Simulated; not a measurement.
# In3Rh3Ho3, PBEsol: a self-consistent calculation at fixed positions

Program: an electronic-structure code (development build), plane waves with its own PAW datasets. The cell is a known structure type with other elements put in, at an estimated volume. It was generated, and needn't be a real material.

## Input

Lengths are in Å, energies in eV and positions fractional. Keys for the starting density, mixing and convergence are left out.

```yaml
crystal:
  lattice:
    - [3.71509156, 6.43472246, 0.0]
    - [-3.71509156, 6.43472246, 0.0]
    - [0.0, 0.0, 3.93331778]
  atoms:
    - { symbol: In, position: [0.74758, 0.25242, 0.0] }
    - { symbol: In, position: [0.25242, 0.0, 0.0] }
    - { symbol: In, position: [0.0, 0.74758, 0.0] }
    - { symbol: Rh, position: [0.0, 0.0, 0.5] }
    - { symbol: Rh, position: [0.3333, 0.3334, 0.0] }
    - { symbol: Rh, position: [0.6667, 0.6666, 0.0] }
    - { symbol: Ho, position: [0.40915, 0.59085, 0.5] }
    - { symbol: Ho, position: [0.59085, 0.0, 0.5] }
    - { symbol: Ho, position: [0.0, 0.40915, 0.5] }
kpoints:
  mp_grid: { grid: [3, 3, 5], shift: [0.0, 0.0, 0.0] }
magnetization:
  spin_polarized: false
scf:
  occupations: { method: fermi_dirac }
  lower_state_search: "off"
hamiltonian:
  pseudopotentials: { kind: paw }
  xc: pbesol
basis:
  ecutwfc: 420
```

## Result

- Free energy: -69216.0273 eV per cell, -7690.6697 eV per atom (its zero depends on the PAW datasets)
- Energy extrapolated to zero smearing: -69214.9921 eV per cell
- Valence electrons: 153
- k-points at the start of the run: 12
- Spin: not polarised

Electrons near each atom are the smooth valence density's integral over a sphere (radii in Å: In 1.40, Rh 1.40, Ho 1.40). The spheres may overlap, only waves up to 11 Å⁻¹ are summed, and the values aren't ionic charges.

| Atom | Electrons |
|---|---|
| In 1 | 11.65 |
| In 2 | 11.65 |
| In 3 | 11.65 |
| Rh 4 | 16.40 |
| Rh 5 | 16.26 |
| Rh 6 | 16.26 |
| Ho 7 | 18.99 |
| Ho 8 | 18.99 |
| Ho 9 | 18.99 |

Long-wave Fourier components of the smooth valence density, as its integral over the cell times exp(-iG·r), in electrons:

| h k l | d, Å | Re | Im |
|---|---|---|---|
| 0 1 0 | 6.435 | -1.82 | 0.00 |
| 1 0 0 | 6.435 | -1.80 | 0.00 |
| 1 1 0 | 6.435 | -1.80 | 0.00 |
| 0 0 1 | 3.933 | -6.95 | 0.00 |
| 1 2 0 | 3.715 | 8.84 | 12.6 |
| 1 -1 0 | 3.715 | 8.84 | 12.6 |
| 2 1 0 | 3.715 | 8.84 | -12.6 |
| 0 1 1 | 3.356 | -5.52 | 0.00 |
| 0 1 -1 | 3.356 | -5.52 | 0.00 |
| 1 0 1 | 3.356 | -5.51 | 0.00 |
| 1 0 -1 | 3.356 | -5.51 | 0.00 |
| 1 1 1 | 3.356 | -5.51 | 0.00 |
| 1 1 -1 | 3.356 | -5.51 | 0.00 |
| 0 2 0 | 3.217 | 18.0 | 0.00 |

This state isn't known to be the ground state.
